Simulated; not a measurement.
# K2Al2F8, PBE: a self-consistent calculation at fixed positions

Program: an electronic-structure code (development build), plane waves with its own PAW datasets. The cell is disordered. It was generated, and needn't be a real material.

## Input

Lengths are in Å, energies in eV and positions fractional. Keys for the starting density, mixing and convergence are left out.

```yaml
crystal:
  lattice:
    - [4.62891, -0.274628, -0.196935]
    - [0.934319, 6.646682, -0.459628]
    - [-0.840977, 0.311104, 5.545227]
  atoms:
    - { symbol: K, position: [0.941389, 0.072933, 0.73852] }
    - { symbol: K, position: [0.242598, 0.688944, 0.355706] }
    - { symbol: Al, position: [0.261038, 0.236693, 0.230633] }
    - { symbol: Al, position: [0.765855, 0.378456, 0.309149] }
    - { symbol: F, position: [0.484436, 0.171108, 0.943977] }
    - { symbol: F, position: [0.929768, 0.525105, 0.650536] }
    - { symbol: F, position: [0.478216, 0.864652, 0.787776] }
    - { symbol: F, position: [0.396262, 0.048107, 0.520761] }
    - { symbol: F, position: [0.418544, 0.509317, 0.810777] }
    - { symbol: F, position: [0.124311, 0.431068, 0.92227] }
    - { symbol: F, position: [0.419834, 0.949155, 0.069039] }
    - { symbol: F, position: [0.686095, 0.06666, 0.261999] }
kpoints:
  mp_grid: { grid: [4, 3, 3], shift: [0.5, 0.5, 0.5] }
magnetization:
  spin_polarized: false
scf:
  occupations: { method: fermi_dirac }
  lower_state_search: "off"
hamiltonian:
  pseudopotentials: { kind: paw }
  xc: pbe
basis:
  ecutwfc: 420
```

## Result

- Free energy: -10604.7121 eV per cell, -883.7260 eV per atom (its zero depends on the PAW datasets)
- Energy extrapolated to zero smearing: -10604.5525 eV per cell
- Valence electrons: 80
- k-points at the start of the run: 18
- Spin: not polarised

Electrons near each atom are the smooth valence density's integral over a sphere (radii in Å: K 1.40, Al 1.40, F 0.96). The spheres may overlap, only waves up to 11 Å⁻¹ are summed, and the values aren't ionic charges.

| Atom | Electrons |
|---|---|
| K 1 | 7.89 |
| K 2 | 7.87 |
| Al 3 | 2.18 |
| Al 4 | 1.90 |
| F 5 | 6.70 |
| F 6 | 6.63 |
| F 7 | 6.56 |
| F 8 | 6.68 |
| F 9 | 6.52 |
| F 10 | 6.62 |
| F 11 | 6.65 |
| F 12 | 6.71 |

Long-wave Fourier components of the smooth valence density, as the integral over the cell of the density times exp(-iG·r), in electrons:

| h k l | d, Å | Re | Im |
|---|---|---|---|
| 0 1 0 | 6.704 | 9.76 | -4.55 |
| 0 0 1 | 5.509 | 5.48 | 13.1 |
| 1 0 0 | 4.539 | -14.4 | -11.6 |
| 0 1 -1 | 4.294 | -1.18 | 0.98 |
| 0 1 1 | 4.220 | 1.89 | -13.6 |
| 1 1 0 | 3.902 | -11.1 | 3.83 |
| 1 0 -1 | 3.890 | -10.2 | -6.19 |
| 1 -1 0 | 3.629 | -23.6 | 7.54 |
| 1 1 -1 | 3.487 | -12.5 | 7.29 |
| 0 2 0 | 3.352 | 22.7 | -9.04 |
| 1 -1 -1 | 3.254 | 4.64 | -2.70 |
| 1 0 1 | 3.213 | -6.65 | -0.63 |
| 1 1 1 | 2.949 | 2.31 | -0.41 |
| 0 2 -1 | 2.886 | 3.97 | -0.35 |

This state isn't known to be the ground state.
